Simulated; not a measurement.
# LaRh9Mg2, a composed functional: a self-consistent calculation at fixed positions

Program: an electronic-structure code (development build), plane waves with its own PAW datasets. The cell is a known structure type with other elements put in, then strained and with its atoms displaced. It was generated, and needn't be a real material.

## Input

Lengths are in Å, energies in eV and positions fractional. Keys for the starting density, mixing and convergence are left out.

```yaml
crystal:
  lattice:
    - [5.022369, -0.005043, 0.004865]
    - [-2.515552, 4.41396, 0.00588]
    - [0.010775, -2.925442, 8.146247]
  atoms:
    - { symbol: La, position: [0.993898, 0.018502, 0.002532] }
    - { symbol: Rh, position: [0.494743, 0.987311, 0.500963] }
    - { symbol: Rh, position: [0.689701, 0.324838, 0.002097] }
    - { symbol: Rh, position: [0.344923, 0.680891, 0.006858] }
    - { symbol: Rh, position: [0.596376, 0.668497, 0.255691] }
    - { symbol: Rh, position: [0.594943, 0.142434, 0.242246] }
    - { symbol: Rh, position: [0.079062, 0.646417, 0.24165] }
    - { symbol: Rh, position: [0.397594, 0.304066, 0.735201] }
    - { symbol: Rh, position: [0.900744, 0.341722, 0.754952] }
    - { symbol: Rh, position: [0.433041, 0.813821, 0.743612] }
    - { symbol: Mg, position: [0.188393, 0.317628, 0.43803] }
    - { symbol: Mg, position: [0.824547, 0.686835, 0.552919] }
kpoints:
  mp_grid: { grid: [4, 4, 3], shift: [0.5, 0.5, 0.5] }
magnetization:
  spin_polarized: false
scf:
  occupations: { method: gaussian, width: 0.027 }
  lower_state_search: "off"
hamiltonian:
  pseudopotentials: { kind: paw }
  xc: { exchange: r2scan, correlation: pbe }
basis:
  ecutwfc: 500
```

## Result

- Free energy: -67850.5711 eV per cell, -5654.2143 eV per atom (its zero depends on the PAW datasets)
- Energy extrapolated to zero smearing: -67850.5687 eV per cell
- Valence electrons: 184
- k-points at the start of the run: 24
- Spin: not polarised

Electrons near each atom are the smooth valence density's integral over a sphere (radii in Å: La 1.40, Rh 1.40, Mg 1.40). The spheres may overlap, only waves up to 11 Å⁻¹ are summed, and the values aren't ionic charges.

| Atom | Electrons |
|---|---|
| La 1 | 8.46 |
| Rh 2 | 16.70 |
| Rh 3 | 16.87 |
| Rh 4 | 16.83 |
| Rh 5 | 16.75 |
| Rh 6 | 16.83 |
| Rh 7 | 16.83 |
| Rh 8 | 16.69 |
| Rh 9 | 16.74 |
| Rh 10 | 16.71 |
| Mg 11 | 9.05 |
| Mg 12 | 9.06 |

Long-wave Fourier components of the smooth valence density, as its integral over the cell times exp(-iG·r), in electrons:

| h k l | d, Å | Re | Im |
|---|---|---|---|
| 0 0 1 | 8.152 | 7.15 | -1.47 |
| 0 1 -1 | 4.338 | -31.0 | -2.28 |
| 1 -1 0 | 4.301 | -36.0 | 5.79 |
| 1 0 0 | 4.296 | -35.2 | 3.99 |
| 0 1 0 | 4.155 | -11.3 | 0.97 |
| 1 -1 1 | 4.114 | -14.3 | 3.50 |
| 1 0 -1 | 4.103 | -5.55 | 4.52 |
| 0 0 2 | 4.076 | -20.7 | -5.52 |
| 0 1 -2 | 3.571 | 5.10 | 1.19 |
| 1 0 1 | 3.556 | 10.1 | 1.52 |
| 1 -1 -1 | 3.555 | -4.19 | 0.25 |
| 0 1 1 | 3.282 | 4.34 | -1.24 |
| 1 -1 2 | 3.258 | -0.92 | 1.65 |
| 1 0 -2 | 3.249 | 0.18 | -4.28 |

This state isn't known to be the ground state.
